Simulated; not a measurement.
# Au6Mo2, PBE: a self-consistent calculation at fixed positions

Program: an electronic-structure code (development build), plane waves with its own PAW datasets. The cell is a known structure type with other elements put in, then strained and with its atoms displaced. It was generated, and needn't be a real material.

## Input

Lengths are in Å, energies in eV and positions fractional. Keys for the starting density, mixing and convergence are left out.

```yaml
crystal:
  lattice:
    - [2.959841, 5.150249, -0.00922]
    - [-2.933995, 5.135327, -0.035008]
    - [0.020609, -0.020407, 4.6627]
  atoms:
    - { symbol: Au, position: [0.823366, 0.848791, 0.185139] }
    - { symbol: Au, position: [0.181638, 0.664648, 0.785746] }
    - { symbol: Au, position: [0.395458, 0.734361, 0.202219] }
    - { symbol: Au, position: [0.197997, 0.137783, 0.714445] }
    - { symbol: Au, position: [0.868089, 0.335353, 0.254742] }
    - { symbol: Au, position: [0.690599, 0.193069, 0.703967] }
    - { symbol: Mo, position: [0.412708, 0.298951, 0.251932] }
    - { symbol: Mo, position: [0.747982, 0.613344, 0.825439] }
kpoints:
  mp_grid: { grid: [4, 4, 4], shift: [0.0, 0.5, 0.5] }
magnetization:
  spin_polarized: false
scf:
  occupations: { method: fermi_dirac }
  lower_state_search: "off"
hamiltonian:
  pseudopotentials: { kind: paw }
  xc: pbe
basis:
  ecutwfc: 420
```

## Result

- Free energy: -88801.9148 eV per cell, -11100.2393 eV per atom (its zero depends on the PAW datasets)
- Energy extrapolated to zero smearing: -88801.7893 eV per cell
- Valence electrons: 142
- k-points at the start of the run: 32
- Spin: not polarised

Electrons near each atom are the smooth valence density's integral over a sphere (radii in Å: Au 1.40, Mo 1.40). The spheres may overlap, only waves up to 11 Å⁻¹ are summed, and the values aren't ionic charges.

| Atom | Electrons |
|---|---|
| Au 1 | 18.16 |
| Au 2 | 18.05 |
| Au 3 | 18.16 |
| Au 4 | 17.87 |
| Au 5 | 18.12 |
| Au 6 | 18.03 |
| Mo 7 | 12.56 |
| Mo 8 | 12.80 |

Long-wave Fourier components of the smooth valence density, as its integral over the cell times exp(-iG·r), in electrons:

| h k l | d, Å | Re | Im |
|---|---|---|---|
| 1 1 0 | 5.143 | 10.9 | -0.44 |
| 1 0 0 | 5.125 | 1.49 | 6.84 |
| 0 1 0 | 5.102 | -4.51 | -1.61 |
| 0 0 1 | 4.662 | 10.6 | -0.60 |
| 1 1 -1 | 3.469 | 2.39 | 0.91 |
| 0 1 -1 | 3.463 | -12.9 | 15.6 |
| 1 0 1 | 3.454 | 13.2 | 10.7 |
| 1 0 -1 | 3.443 | -11.8 | -5.23 |
| 1 1 1 | 3.439 | -6.56 | 1.70 |
| 0 1 1 | 3.422 | 3.17 | 23.0 |
| 2 1 0 | 2.970 | -11.7 | -8.09 |
| 1 2 0 | 2.957 | -12.8 | 7.22 |
| 1 -1 0 | 2.947 | -7.65 | 0.15 |
| 2 2 0 | 2.571 | -28.4 | 7.68 |

This state isn't known to be the ground state.
